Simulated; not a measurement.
# Zr2, PBE: a self-consistent calculation at fixed positions

Program: an electronic-structure code (development build), plane waves with its own PAW datasets. The cell is a crystal's, with a point defect. It was generated, and needn't be a real material.

## Input

Lengths are in Å, energies in eV and positions fractional. Keys for the starting density, mixing and convergence are left out.

```yaml
crystal:
  lattice:
    - [-0.005112, 3.41704, -0.008377]
    - [3.394438, -0.005112, 9.3e-05]
    - [1.694509, 1.719753, -5.643832]
  atoms:
    - { symbol: Zr, position: [0.332236, 0.42159, 0.285748] }
    - { symbol: Zr, position: [0.770344, 0.527632, 0.70327] }
kpoints:
  mp_grid: { grid: [6, 6, 3], shift: [0.0, 0.0, 0.5] }
magnetization:
  spin_polarized: false
scf:
  occupations: { method: fermi_dirac }
  lower_state_search: "off"
hamiltonian:
  pseudopotentials: { kind: paw }
  xc: pbe
basis:
  ecutwfc: 420
```

## Result

- Free energy: -8366.0974 eV per cell, -4183.0487 eV per atom (its zero depends on the PAW datasets)
- Energy extrapolated to zero smearing: -8366.0432 eV per cell
- Valence electrons: 24
- k-points at the start of the run: 56
- Spin: not polarised

Electrons near each atom are the smooth valence density's integral over a sphere (radii in Å: Zr 1.40). The spheres may overlap, only waves up to 11 Å⁻¹ are summed, and the values aren't ionic charges.

| Atom | Electrons |
|---|---|
| Zr 1 | 9.86 |
| Zr 2 | 9.86 |

Long-wave Fourier components of the smooth valence density, as its integral over the cell times exp(-iG·r), in electrons:

| h k l | d, Å | Re | Im |
|---|---|---|---|
| 0 0 1 | 5.640 | -4.99 | -0.17 |
| 1 0 1 | 3.275 | -11.0 | 3.27 |
| 1 0 0 | 3.266 | -2.26 | 0.76 |
| 0 1 0 | 3.251 | -11.9 | -1.91 |
| 0 1 1 | 3.250 | -0.84 | -0.17 |
| 0 0 2 | 2.820 | -9.20 | -0.64 |
| 1 0 2 | 2.535 | 6.04 | -1.56 |
| 1 0 -1 | 2.523 | 8.65 | -3.22 |
| 0 1 -1 | 2.520 | 5.25 | 0.66 |
| 0 1 2 | 2.519 | 8.82 | 2.05 |
| 1 -1 0 | 2.412 | 3.97 | -2.08 |
| 1 1 1 | 2.405 | 8.71 | -1.12 |
| 1 -1 1 | 2.220 | 5.05 | -2.42 |
| 1 -1 -1 | 2.215 | -6.33 | 3.60 |

This state isn't known to be the ground state.
